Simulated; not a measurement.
# Cl2O4H4Nd2, PBE: a self-consistent calculation at fixed positions

Program: an electronic-structure code (development build), plane waves with its own PAW datasets. The cell matches entry 1529703 of the Crystallography Open Database, at 1.040 times its volume per atom.

## Input

Lengths are in Å, energies in eV and positions fractional. Keys for the starting density, mixing and convergence are left out.

```yaml
crystal:
  lattice:
    - [6.295327, 0.0, 0.0]
    - [0.0, 3.92736, 0.0]
    - [-2.720467, 0.0, 6.353447]
  atoms:
    - { symbol: Cl, position: [0.2446, 0.75, 0.4419] }
    - { symbol: Cl, position: [0.7554, 0.25, 0.5581] }
    - { symbol: O, position: [0.5653, 0.75, 0.1642] }
    - { symbol: O, position: [0.4347, 0.25, 0.8358] }
    - { symbol: H, position: [0.698, 0.75, 0.294] }
    - { symbol: H, position: [0.302, 0.25, 0.706] }
    - { symbol: Nd, position: [0.3102, 0.25, 0.1344] }
    - { symbol: Nd, position: [0.6898, 0.75, 0.8656] }
    - { symbol: O, position: [0.1044, 0.75, 0.916] }
    - { symbol: O, position: [0.8956, 0.25, 0.084] }
    - { symbol: H, position: [0.126, 0.75, 0.772] }
    - { symbol: H, position: [0.874, 0.25, 0.228] }
kpoints:
  mp_grid: { grid: [3, 5, 3], shift: [0.5, 0.5, 0.5] }
magnetization:
  spin_polarized: false
scf:
  occupations: { method: fermi_dirac }
  lower_state_search: "off"
hamiltonian:
  pseudopotentials: { kind: paw }
  xc: pbe
basis:
  ecutwfc: 420
```

## Result

- Free energy: -19164.7434 eV per cell, -1597.0620 eV per atom (its zero depends on the PAW datasets)
- Energy extrapolated to zero smearing: -19164.1052 eV per cell
- Valence electrons: 70
- k-points at the start of the run: 15
- Spin: not polarised

Electrons near each atom are the smooth valence density's integral over a sphere (radii in Å: Cl 1.28, O 0.95, H 0.66, Nd 1.40). The spheres may overlap, only waves up to 11 Å⁻¹ are summed, and the values aren't ionic charges.

| Atom | Electrons |
|---|---|
| Cl 1 | 6.22 |
| Cl 2 | 6.22 |
| O 3 | 5.86 |
| O 4 | 5.86 |
| H 5 | 1.09 |
| H 6 | 1.09 |
| Nd 7 | 11.39 |
| Nd 8 | 11.39 |
| O 9 | 5.76 |
| O 10 | 5.76 |
| H 11 | 0.85 |
| H 12 | 0.85 |

Long-wave Fourier components of the smooth valence density, as its integral over the cell times exp(-iG·r), in electrons:

| h k l | d, Å | Re | Im |
|---|---|---|---|
| 0 0 1 | 6.353 | 19.2 | 0.00 |
| 1 0 0 | 5.787 | -8.48 | 0.00 |
| 1 0 -1 | 5.487 | 6.24 | 0.00 |
| 1 0 1 | 3.626 | -7.75 | 0.00 |
| 1 0 -2 | 3.407 | 8.50 | 0.00 |
| 0 1 1 | 3.341 | -4.69 | 0.00 |
| 0 1 -1 | 3.341 | 4.69 | 0.00 |
| 1 1 0 | 3.250 | -3.74 | 0.00 |
| 1 -1 0 | 3.250 | 3.74 | 0.00 |
| 1 1 -1 | 3.193 | -4.14 | 0.00 |
| 1 -1 -1 | 3.193 | 4.14 | 0.00 |
| 0 0 2 | 3.177 | 2.34 | 0.00 |
| 2 0 -1 | 3.141 | -0.09 | 0.00 |
| 2 0 0 | 2.894 | -8.17 | 0.00 |

This state isn't known to be the ground state.
